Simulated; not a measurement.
# Ge4Ba2, PBE: a self-consistent calculation at fixed positions

Program: an electronic-structure code (development build), plane waves with its own PAW datasets. The cell is strained, with displaced atoms. It was generated, and needn't be a real material.

## Input

Lengths are in Å, energies in eV and positions fractional. Keys for the starting density, mixing and convergence are left out.

```yaml
crystal:
  lattice:
    - [-0.034074, 4.865482, 0.041229]
    - [4.824082, -0.034074, -0.042627]
    - [2.460867, 2.352002, -7.311341]
  atoms:
    - { symbol: Ge, position: [0.485034, 0.4598, 0.214518] }
    - { symbol: Ge, position: [0.112024, 0.667857, 0.697465] }
    - { symbol: Ge, position: [0.316501, 0.911494, 0.304725] }
    - { symbol: Ge, position: [0.57359, 0.516116, 0.853391] }
    - { symbol: Ba, position: [0.967905, 0.012266, 0.003707] }
    - { symbol: Ba, position: [0.750132, 0.276726, 0.487105] }
kpoints:
  mp_grid: { grid: [4, 4, 3], shift: [0.0, 0.0, 0.5] }
magnetization:
  spin_polarized: false
scf:
  occupations: { method: fermi_dirac }
  lower_state_search: "off"
hamiltonian:
  pseudopotentials: { kind: paw }
  xc: pbe
basis:
  ecutwfc: 420
```

## Result

- Free energy: -29080.8414 eV per cell, -4846.8069 eV per atom (its zero depends on the PAW datasets)
- Energy extrapolated to zero smearing: -29080.7966 eV per cell
- Valence electrons: 76
- k-points at the start of the run: 26
- Spin: not polarised

Electrons near each atom are the smooth valence density's integral over a sphere (radii in Å: Ge 1.40, Ba 1.40). The spheres may overlap, only waves up to 11 Å⁻¹ are summed, and the values aren't ionic charges.

| Atom | Electrons |
|---|---|
| Ge 1 | 13.00 |
| Ge 2 | 12.78 |
| Ge 3 | 12.85 |
| Ge 4 | 12.78 |
| Ba 5 | 7.42 |
| Ba 6 | 7.43 |

Long-wave Fourier components of the smooth valence density, as its integral over the cell times exp(-iG·r), in electrons:

| h k l | d, Å | Re | Im |
|---|---|---|---|
| 0 0 1 | 7.309 | 2.17 | -3.10 |
| 1 0 0 | 4.639 | -12.0 | -6.90 |
| 0 1 1 | 4.604 | -12.1 | -12.9 |
| 1 0 1 | 4.592 | -11.9 | 20.0 |
| 0 1 0 | 4.556 | -13.8 | 8.22 |
| 0 0 2 | 3.655 | -20.1 | 6.46 |
| 1 0 -1 | 3.472 | 1.92 | -9.52 |
| 0 1 2 | 3.458 | 13.3 | -11.0 |
| 1 -1 0 | 3.449 | 1.57 | -14.4 |
| 1 0 2 | 3.414 | 9.27 | 4.99 |
| 1 1 1 | 3.402 | -5.11 | -3.70 |
| 0 1 -1 | 3.398 | 2.14 | 10.6 |
| 1 -1 -1 | 3.149 | 21.6 | 5.20 |
| 1 -1 1 | 3.090 | 19.5 | -1.00 |

This state isn't known to be the ground state.
